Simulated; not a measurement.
# ReO6Sr2, a composed functional: a self-consistent calculation at fixed positions

Program: an electronic-structure code (development build), plane waves with its own PAW datasets. The cell is a crystal's, with a point defect. It was generated, and needn't be a real material.

## Input

Lengths are in Å, energies in eV and positions fractional. Keys for the starting density, mixing and convergence are left out.

```yaml
crystal:
  lattice:
    - [0.007808, 5.562583, -0.042372]
    - [5.497575, 0.007808, 0.012994]
    - [2.743451, 2.815328, -3.964018]
  atoms:
    - { symbol: Re, position: [0.002403, 0.008381, 0.973097] }
    - { symbol: O, position: [0.260863, 0.269246, 0.975274] }
    - { symbol: O, position: [0.223807, 0.745101, 0.001788] }
    - { symbol: O, position: [0.762112, 0.768242, 0.998913] }
    - { symbol: O, position: [0.713266, 0.249753, 0.013111] }
    - { symbol: O, position: [0.2514, 0.259065, 0.494951] }
    - { symbol: O, position: [0.74224, 0.74037, 0.498751] }
    - { symbol: Sr, position: [0.756812, 0.253302, 0.459224] }
    - { symbol: Sr, position: [0.251716, 0.769914, 0.47309] }
kpoints:
  mp_grid: { grid: [4, 4, 5], shift: [0.5, 0.0, 0.5] }
magnetization:
  spin_polarized: false
scf:
  occupations: { method: fermi_dirac }
  lower_state_search: "off"
hamiltonian:
  pseudopotentials: { kind: paw }
  xc: { exchange: { slater: 0.72, rpw86: 0.28 }, correlation: lyp }
total_charge: -2
basis:
  ecutwfc: 420
```

## Result

- Free energy: -20843.3947 eV per cell, -2315.9327 eV per atom (its zero depends on the PAW datasets)
- Energy extrapolated to zero smearing: -20843.3194 eV per cell
- Valence electrons: 73
- k-points at the start of the run: 40
- Spin: not polarised

Electrons near each atom are the smooth valence density's integral over a sphere (radii in Å: Re 1.40, O 0.95, Sr 1.40). The spheres may overlap, only waves up to 11 Å⁻¹ are summed, and the values aren't ionic charges.

| Atom | Electrons |
|---|---|
| Re 1 | 14.88 |
| O 2 | 5.63 |
| O 3 | 5.71 |
| O 4 | 5.80 |
| O 5 | 5.62 |
| O 6 | 5.71 |
| O 7 | 5.63 |
| Sr 8 | 8.14 |
| Sr 9 | 8.13 |

Long-wave Fourier components of the smooth valence density, as its integral over the cell times exp(-iG·r), in electrons:

| h k l | d, Å | Re | Im |
|---|---|---|---|
| 1 0 1 | 4.581 | 12.3 | 1.67 |
| 0 1 0 | 4.522 | 10.8 | -0.66 |
| 1 0 0 | 4.515 | 10.5 | -0.21 |
| 0 1 1 | 4.502 | 10.2 | 0.91 |
| 0 0 1 | 3.949 | 8.43 | -0.74 |
| 1 1 1 | 3.916 | 8.43 | 2.89 |
| 1 -1 0 | 3.904 | 8.55 | -1.36 |
| 1 -1 1 | 2.796 | 6.93 | 3.33 |
| 1 1 2 | 2.791 | 6.60 | 5.41 |
| 2 0 1 | 2.781 | 7.67 | 0.48 |
| 1 1 0 | 2.770 | 7.18 | 1.89 |
| 1 -1 -1 | 2.757 | 7.15 | -4.54 |
| 0 2 1 | 2.749 | 7.10 | 2.60 |
| 1 0 2 | 2.394 | 6.71 | 1.94 |

This state isn't known to be the ground state.
